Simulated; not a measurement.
# Ni2CaSe2, revPBE0: a self-consistent calculation at fixed positions

Program: an electronic-structure code (development build), plane waves with its own PAW datasets. The cell is a known structure type with other elements put in, at an estimated volume. It was generated, and needn't be a real material.

## Input

Lengths are in Å, energies in eV and positions fractional. Keys for the starting density, mixing and convergence are left out.

```yaml
crystal:
  lattice:
    - [2.030176, 3.516368, 0.0]
    - [-2.030176, 3.516368, 0.0]
    - [0.0, 0.0, 6.722253]
  atoms:
    - { symbol: Ni, position: [0.3333, 0.3334, 0.37649], spin: 2.0 }
    - { symbol: Ni, position: [0.6667, 0.6666, 0.62351], spin: -2.0 }
    - { symbol: Ca, position: [0.0, 0.0, 0.0], spin: 0.0 }
    - { symbol: Se, position: [0.3333, 0.3334, 0.7463], spin: 0.0 }
    - { symbol: Se, position: [0.6667, 0.6666, 0.2537], spin: 0.0 }
kpoints:
  mp_grid: { grid: [5, 5, 3], shift: [0, 0, 0] }
magnetization:
  spin_polarized: true
scf:
  occupations: { method: fermi_dirac, width: 0.1035 }
hamiltonian:
  pseudopotentials: { kind: paw }
  xc: revpbe0
basis:
  ecutwfc: 420
```

## Result

- Free energy: -24453.7499 eV per cell, -4890.7500 eV per atom (its zero depends on the PAW datasets)
- Energy extrapolated to zero smearing: -24453.7499 eV per cell
- Valence electrons: 78
- k-points at the start of the run: 24
- Spin: collinear
- Total spin moment of the cell: about 0.0 μB

Electrons near each atom are the smooth valence density's integral over a sphere (radii in Å: Ni 1.38, Ca 1.40, Se 1.40). The spheres may overlap, only waves up to 11 Å⁻¹ are summed, and the values aren't ionic charges. The spin moments are the program's own, from other spheres that don't overlap.

| Atom | Electrons | Spin moment, μB |
|---|---|---|
| Ni 1 | 17.44 | 0.95 |
| Ni 2 | 17.44 | -0.95 |
| Ca 3 | 8.38 | 0.00 |
| Se 4 | 15.30 | -0.01 |
| Se 5 | 15.30 | 0.01 |

Long-wave Fourier components of the smooth valence density, as its integral over the cell times exp(-iG·r), in electrons:

| h k l | d, Å | Re | Im |
|---|---|---|---|
| 0 0 1 | 6.722 | -16.2 | 0.00 |
| 1 0 0 | 3.516 | -20.3 | 0.00 |
| 1 1 0 | 3.516 | -20.3 | 0.00 |
| 0 1 0 | 3.516 | -20.3 | 0.00 |
| 0 0 2 | 3.361 | -16.8 | 0.00 |
| 1 0 1 | 3.116 | 18.4 | 0.00 |
| 1 0 -1 | 3.116 | 13.4 | 0.00 |
| 1 1 1 | 3.116 | 13.4 | 0.00 |
| 1 1 -1 | 3.116 | 18.4 | 0.00 |
| 0 1 1 | 3.116 | 18.4 | 0.00 |
| 0 1 -1 | 3.116 | 13.3 | 0.00 |
| 1 0 2 | 2.430 | 33.9 | 0.00 |
| 1 0 -2 | 2.430 | -6.67 | 0.00 |
| 1 1 2 | 2.430 | -6.67 | 0.00 |

This state isn't known to be the ground state.
